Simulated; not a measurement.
# Se4InP, PBE with spin-orbit coupling: a self-consistent calculation at fixed positions

Program: an electronic-structure code (development build), plane waves with its own PAW datasets. The cell is a known structure type with other elements put in, then strained and with its atoms displaced. It was generated, and needn't be a real material.

## Input

Lengths are in Å, energies in eV and positions fractional. Keys for the starting density, mixing and convergence are left out.

```yaml
crystal:
  lattice:
    - [0.11174, 5.948024, -0.029959]
    - [5.943418, 0.11174, 0.094867]
    - [2.951169, 3.054011, -4.944585]
  atoms:
    - { symbol: Se, position: [0.391107, 0.465029, 0.717865] }
    - { symbol: Se, position: [0.557895, 0.08354, 0.280964] }
    - { symbol: Se, position: [0.881398, 0.810117, 0.763461] }
    - { symbol: Se, position: [0.184405, 0.630412, 0.226939] }
    - { symbol: In, position: [0.995724, 0.988496, 0.027782] }
    - { symbol: P, position: [0.214639, 0.820621, 0.470021] }
kpoints:
  mp_grid: { grid: [4, 4, 4], shift: [0.0, 0.0, 0.0] }
magnetization:
  noncollinear: true
  spin_orbit: true
scf:
  occupations: { method: cold, width: 0.0256 }
hamiltonian:
  pseudopotentials: { kind: paw_fr }
  xc: pbe
basis:
  ecutwfc: 420
```

## Result

- Free energy: -28231.9657 eV per cell, -4705.3276 eV per atom (its zero depends on the PAW datasets)
- Energy extrapolated to zero smearing: -28231.9657 eV per cell
- Valence electrons: 82
- k-points at the start of the run: 36
- Spin: spinor wavefunctions, with every site's spin moment under 0.01 μB

Electrons near each atom are the smooth valence density's integral over a sphere (radii in Å: Se 1.40, In 1.40, P 1.39). The spheres may overlap, only waves up to 11 Å⁻¹ are summed, and the values aren't ionic charges.

| Atom | Electrons |
|---|---|
| Se 1 | 14.80 |
| Se 2 | 15.27 |
| Se 3 | 15.32 |
| Se 4 | 14.96 |
| In 5 | 11.46 |
| P 6 | 5.34 |

Long-wave Fourier components of the smooth valence density, as its integral over the cell times exp(-iG·r), in electrons:

| h k l | d, Å | Re | Im |
|---|---|---|---|
| 0 1 0 | 5.171 | 5.85 | 16.8 |
| 1 0 1 | 5.128 | 6.75 | 8.03 |
| 1 0 0 | 5.079 | 3.07 | -10.1 |
| 0 1 1 | 5.030 | 2.29 | -10.2 |
| 0 0 1 | 4.975 | 4.52 | -2.19 |
| 1 1 1 | 4.283 | 6.55 | 4.29 |
| 1 -1 0 | 4.124 | 5.38 | 0.23 |
| 1 1 0 | 3.270 | 10.2 | 39.5 |
| 1 1 2 | 3.222 | 11.0 | -46.0 |
| 1 -1 1 | 3.222 | 10.3 | 40.9 |
| 1 -1 -1 | 3.130 | 7.03 | -39.7 |
| 2 0 1 | 2.972 | -30.2 | 1.33 |
| 0 2 1 | 2.969 | -26.8 | -4.11 |
| 0 1 -1 | 2.935 | 11.0 | 12.2 |

This state isn't known to be the ground state.
